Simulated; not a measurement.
# KP3O4, PBE0: a self-consistent calculation at fixed positions

Program: an electronic-structure code (development build), plane waves with its own PAW datasets. The cell is a known structure type with other elements put in, at an estimated volume. It was generated, and needn't be a real material.

## Input

Lengths are in Å, energies in eV and positions fractional. Keys for the starting density, mixing and convergence are left out.

```yaml
crystal:
  lattice:
    - [3.74838, 0.0, 0.0]
    - [0.0, 3.74838, 0.0]
    - [0.0, 0.0, 9.480458]
  atoms:
    - { symbol: K, position: [0.0, 0.0, 0.5] }
    - { symbol: P, position: [0.5, 0.5, 0.27771] }
    - { symbol: P, position: [0.5, 0.5, 0.72229] }
    - { symbol: P, position: [0.0, 0.0, 0.0] }
    - { symbol: O, position: [0.0, 0.5, 0.15339] }
    - { symbol: O, position: [0.5, 0.0, 0.15339] }
    - { symbol: O, position: [0.0, 0.5, 0.84661] }
    - { symbol: O, position: [0.5, 0.0, 0.84661] }
kpoints:
  mp_grid: { grid: [3, 3, 1], shift: [0, 0, 0] }
magnetization:
  spin_polarized: false
scf:
  occupations: { method: fermi_dirac }
hamiltonian:
  pseudopotentials: { kind: paw }
  xc: pbe0
total_charge: 1
basis:
  ecutwfc: 420
```

## Result

The hybrid ran on the mesh above. Its free energy and density were then corrected to a 5×5×2 mesh, by adding the change that a PBE run showed between the two meshes.

- Free energy: -6069.3361 eV per cell, -758.6670 eV per atom (its zero depends on the PAW datasets)
- Valence electrons: 47
- k-points at the start of the run: 3
- Spin: not polarised

Electrons near each atom are the smooth valence density's integral over a sphere (radii in Å: K 1.40, P 1.39, O 0.95). The spheres may overlap, only waves up to 11 Å⁻¹ are summed, and the values aren't ionic charges.

| Atom | Electrons |
|---|---|
| K 1 | 7.80 |
| P 2 | 3.83 |
| P 3 | 3.83 |
| P 4 | 3.50 |
| O 5 | 5.40 |
| O 6 | 5.40 |
| O 7 | 5.40 |
| O 8 | 5.40 |

Long-wave Fourier components of the smooth valence density, as its integral over the cell times exp(-iG·r), in electrons:

| h k l | d, Å | Re | Im |
|---|---|---|---|
| 0 0 1 | 9.480 | 8.02 | 0.00 |
| 0 0 2 | 4.740 | -3.57 | 0.00 |
| 0 1 0 | 3.748 | 3.58 | 0.00 |
| 1 0 0 | 3.748 | 3.58 | 0.00 |
| 0 1 1 | 3.486 | -2.80 | 0.00 |
| 0 1 -1 | 3.486 | -2.80 | 0.00 |
| 1 0 1 | 3.486 | -2.80 | 0.00 |
| 1 0 -1 | 3.486 | -2.80 | 0.00 |
| 0 0 3 | 3.160 | -19.4 | 0.00 |
| 0 1 2 | 2.940 | 8.92 | 0.00 |
| 0 1 -2 | 2.940 | 8.92 | 0.00 |
| 1 0 2 | 2.940 | 8.92 | 0.00 |
| 1 0 -2 | 2.940 | 8.92 | 0.00 |
| 1 1 0 | 2.651 | -8.23 | 0.00 |

This state isn't known to be the ground state.
